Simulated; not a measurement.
# P8V2, PBE: a self-consistent calculation at fixed positions

Program: an electronic-structure code (development build), plane waves with its own PAW datasets. The cell is strained, with displaced atoms. It was generated, and needn't be a real material.

## Input

Lengths are in Å, energies in eV and positions fractional. Keys for the starting density, mixing and convergence are left out.

```yaml
crystal:
  lattice:
    - [5.374172, 0.054771, -0.095239]
    - [2.629821, -5.63417, -0.030981]
    - [2.239739, 0.038435, -5.669654]
  atoms:
    - { symbol: P, position: [0.449724, 0.580742, 0.85292] }
    - { symbol: P, position: [0.938217, 0.545708, 0.675397] }
    - { symbol: P, position: [0.46022, 0.42403, 0.173692] }
    - { symbol: P, position: [0.042842, 0.456113, 0.310009] }
    - { symbol: V, position: [0.040822, 0.873295, 0.761188] }
    - { symbol: V, position: [0.936668, 0.119274, 0.2269] }
    - { symbol: P, position: [0.379672, 0.824063, 0.332083] }
    - { symbol: P, position: [0.787834, 0.815356, 0.23297] }
    - { symbol: P, position: [0.659067, 0.201952, 0.667691] }
    - { symbol: P, position: [0.179108, 0.17418, 0.830358] }
kpoints:
  mp_grid: { grid: [4, 3, 3], shift: [0.0, 0.0, 0.5] }
magnetization:
  spin_polarized: false
scf:
  occupations: { method: fermi_dirac }
  lower_state_search: "off"
hamiltonian:
  pseudopotentials: { kind: paw }
  xc: pbe
basis:
  ecutwfc: 420
```

## Result

- Free energy: -11871.4908 eV per cell, -1187.1491 eV per atom (its zero depends on the PAW datasets)
- Energy extrapolated to zero smearing: -11871.4026 eV per cell
- Valence electrons: 66
- k-points at the start of the run: 19
- Spin: not polarised

Electrons near each atom are the smooth valence density's integral over a sphere (radii in Å: P 1.39, V 1.40). The spheres may overlap, only waves up to 11 Å⁻¹ are summed, and the values aren't ionic charges.

| Atom | Electrons |
|---|---|
| P 1 | 4.86 |
| P 2 | 4.71 |
| P 3 | 5.06 |
| P 4 | 5.18 |
| V 5 | 12.29 |
| V 6 | 12.33 |
| P 7 | 4.72 |
| P 8 | 5.04 |
| P 9 | 4.52 |
| P 10 | 4.60 |

Long-wave Fourier components of the smooth valence density, as its integral over the cell times exp(-iG·r), in electrons:

| h k l | d, Å | Re | Im |
|---|---|---|---|
| 0 1 0 | 5.661 | 8.58 | 0.38 |
| 0 0 1 | 5.629 | 1.87 | -0.81 |
| 1 0 0 | 4.574 | 17.9 | 0.68 |
| 1 1 0 | 4.518 | 16.5 | 1.72 |
| 1 0 1 | 4.397 | 5.52 | -0.39 |
| 1 1 1 | 4.333 | -2.20 | 1.34 |
| 0 1 -1 | 4.002 | 9.04 | -0.97 |
| 0 1 1 | 3.981 | -7.37 | -1.44 |
| 1 0 -1 | 3.057 | -5.11 | -2.17 |
| 1 1 -1 | 3.045 | 9.29 | -0.89 |
| 1 -1 0 | 3.028 | 7.67 | 1.49 |
| 1 2 0 | 2.980 | 7.02 | -1.28 |
| 1 -1 1 | 2.980 | 22.4 | 1.35 |
| 1 2 1 | 2.921 | -21.4 | -2.44 |

This state isn't known to be the ground state.
